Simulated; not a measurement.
# CrF6Zr, PBE: a self-consistent calculation at fixed positions

Program: an electronic-structure code (development build), plane waves with its own PAW datasets. The cell is a known structure type with other elements put in, at an estimated volume. It was generated, and needn't be a real material.

## Input

Lengths are in Å, energies in eV and positions fractional. Keys for the starting density, mixing and convergence are left out.

```yaml
crystal:
  lattice:
    - [5.09696, 0.0, 0.0]
    - [-2.54848, 4.414101, 0.0]
    - [0.0, -2.942731, 4.386129]
  atoms:
    - { symbol: Cr, position: [0.0, 0.0, 0.0] }
    - { symbol: F, position: [0.245, 0.9, 0.76] }
    - { symbol: F, position: [0.86, 0.105, 0.76] }
    - { symbol: F, position: [0.655, 0.515, 0.76] }
    - { symbol: F, position: [0.755, 0.1, 0.24] }
    - { symbol: F, position: [0.14, 0.895, 0.24] }
    - { symbol: F, position: [0.345, 0.485, 0.24] }
    - { symbol: Zr, position: [0.5, 0.0, 0.5] }
kpoints:
  mp_grid: { grid: [4, 5, 4], shift: [0.5, 0.5, 0.5] }
magnetization:
  spin_polarized: false
scf:
  occupations: { method: fermi_dirac }
  lower_state_search: "off"
hamiltonian:
  pseudopotentials: { kind: paw }
  xc: pbe
basis:
  ecutwfc: 420
```

## Result

- Free energy: -12417.2105 eV per cell, -1552.1513 eV per atom (its zero depends on the PAW datasets)
- Energy extrapolated to zero smearing: -12417.0505 eV per cell
- Valence electrons: 68
- k-points at the start of the run: 40
- Spin: not polarised

Electrons near each atom are the smooth valence density's integral over a sphere (radii in Å: Cr 1.40, F 0.96, Zr 1.40). The spheres may overlap, only waves up to 11 Å⁻¹ are summed, and the values aren't ionic charges.

| Atom | Electrons |
|---|---|
| Cr 1 | 15.15 |
| F 2 | 6.83 |
| F 3 | 6.83 |
| F 4 | 6.83 |
| F 5 | 6.83 |
| F 6 | 6.83 |
| F 7 | 6.83 |
| Zr 8 | 10.98 |

Long-wave Fourier components of the smooth valence density, as its integral over the cell times exp(-iG·r), in electrons:

| h k l | d, Å | Re | Im |
|---|---|---|---|
| 0 0 1 | 4.386 | 5.53 | 0.00 |
| 0 1 -1 | 4.185 | 4.53 | 0.00 |
| 1 0 0 | 4.185 | 4.53 | 0.00 |
| 1 -1 0 | 4.185 | 4.53 | 0.00 |
| 0 1 0 | 3.666 | 24.7 | 0.00 |
| 1 0 -1 | 3.666 | 24.7 | 0.00 |
| 1 -1 1 | 3.666 | 24.7 | 0.00 |
| 1 0 1 | 2.638 | 7.64 | 0.00 |
| 1 -1 -1 | 2.638 | 7.64 | 0.00 |
| 0 1 -2 | 2.638 | 7.64 | 0.00 |
| 1 1 -1 | 2.549 | 0.20 | 0.00 |
| 1 -2 1 | 2.549 | 0.20 | 0.00 |
| 2 -1 0 | 2.549 | 0.20 | 0.00 |
| 0 1 1 | 2.260 | 3.26 | 0.00 |

This state isn't known to be the ground state.
